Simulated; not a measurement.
# I2Cl4Sb2Pd, r2SCAN +U: a self-consistent calculation at fixed positions

Program: an electronic-structure code (development build), plane waves with its own PAW datasets. The cell is a known structure type with other elements put in, at an estimated volume. It was generated, and needn't be a real material.

## Input

Lengths are in Å, energies in eV and positions fractional. Keys for the starting density, mixing and convergence are left out.

```yaml
crystal:
  lattice:
    - [-3.861388, 3.861388, 4.261676]
    - [3.861388, -3.861388, 4.261676]
    - [3.861388, 3.861388, -4.261676]
  atoms:
    - { symbol: I, position: [0.34743, 0.34743, 0.0] }
    - { symbol: I, position: [0.65257, 0.65257, 0.0] }
    - { symbol: Cl, position: [0.1997, 0.1997, 0.3994] }
    - { symbol: Cl, position: [0.1997, 0.8003, 0.0] }
    - { symbol: Cl, position: [0.8003, 0.8003, 0.6006] }
    - { symbol: Cl, position: [0.8003, 0.1997, 0.0] }
    - { symbol: Sb, position: [0.75, 0.25, 0.5] }
    - { symbol: Sb, position: [0.25, 0.75, 0.5] }
    - { symbol: Pd, position: [0.0, 0.0, 0.0], spin: 1.0 }
kpoints:
  mp_grid: { grid: [3, 3, 4], shift: [0.5, 0.5, 0.0] }
magnetization:
  spin_polarized: true
scf:
  occupations: { method: fermi_dirac }
hamiltonian:
  pseudopotentials: { kind: paw }
  xc: r2scan
  hubbard:
    projectors: all-electron-ortho-atomic
    sites: [{ species: Pd, l: d, u: 3.75, j: 0.78 }]
    double_counting: amf
basis:
  ecutwfc: 500
```

## Result

- Free energy: -39373.6060 eV per cell, -4374.8451 eV per atom (its zero depends on the PAW datasets)
- Energy extrapolated to zero smearing: -39373.4998 eV per cell
- Valence electrons: 110
- k-points at the start of the run: 19 (the crystal's symmetry wasn't imposed)
- Spin: collinear
- Total spin moment of the cell: about 0.0 μB

Electrons near each atom are the smooth valence density's integral over a sphere (radii in Å: I 1.40, Cl 1.28, Sb 1.40, Pd 1.40). The spheres may overlap, only waves up to 11 Å⁻¹ are summed, and the values aren't ionic charges. The spin moments are the program's own, from other spheres that don't overlap.

| Atom | Electrons | Spin moment, μB |
|---|---|---|
| I 1 | 15.08 | 0.00 |
| I 2 | 15.08 | 0.00 |
| Cl 3 | 6.30 | 0.00 |
| Cl 4 | 6.30 | 0.00 |
| Cl 5 | 6.30 | 0.00 |
| Cl 6 | 6.30 | 0.00 |
| Sb 7 | 12.69 | 1.24 |
| Sb 8 | 12.69 | -1.24 |
| Pd 9 | 17.90 | 0.00 |

Eigenvalues of the Hubbard occupation matrices (spin up; spin down):

- Pd 9 4d: 0.57 0.89 0.98 0.99 0.99; 0.57 0.89 0.98 0.99 0.99

Long-wave Fourier components of the smooth valence density, as its integral over the cell times exp(-iG·r), in electrons:

| h k l | d, Å | Re | Im |
|---|---|---|---|
| 0 1 0 | 5.723 | 6.36 | 0.00 |
| 0 1 -1 | 5.723 | 6.36 | 0.00 |
| 1 0 0 | 5.723 | 6.36 | 0.00 |
| 1 0 -1 | 5.723 | 6.36 | 0.00 |
| 0 0 1 | 5.461 | 21.4 | 0.00 |
| 1 -1 0 | 5.461 | 21.4 | 0.00 |
| 1 1 -1 | 4.262 | 3.32 | 0.00 |
| 1 -1 1 | 3.861 | 43.5 | 0.00 |
| 1 -1 -1 | 3.861 | 43.5 | 0.00 |
| 0 2 -1 | 3.360 | 25.5 | 0.00 |
| 1 1 0 | 3.360 | 25.5 | 0.00 |
| 1 1 -2 | 3.360 | 25.5 | 0.00 |
| 2 0 -1 | 3.360 | 25.5 | 0.00 |
| 2 -1 -1 | 3.201 | -3.92 | 0.00 |

This state isn't known to be the ground state.
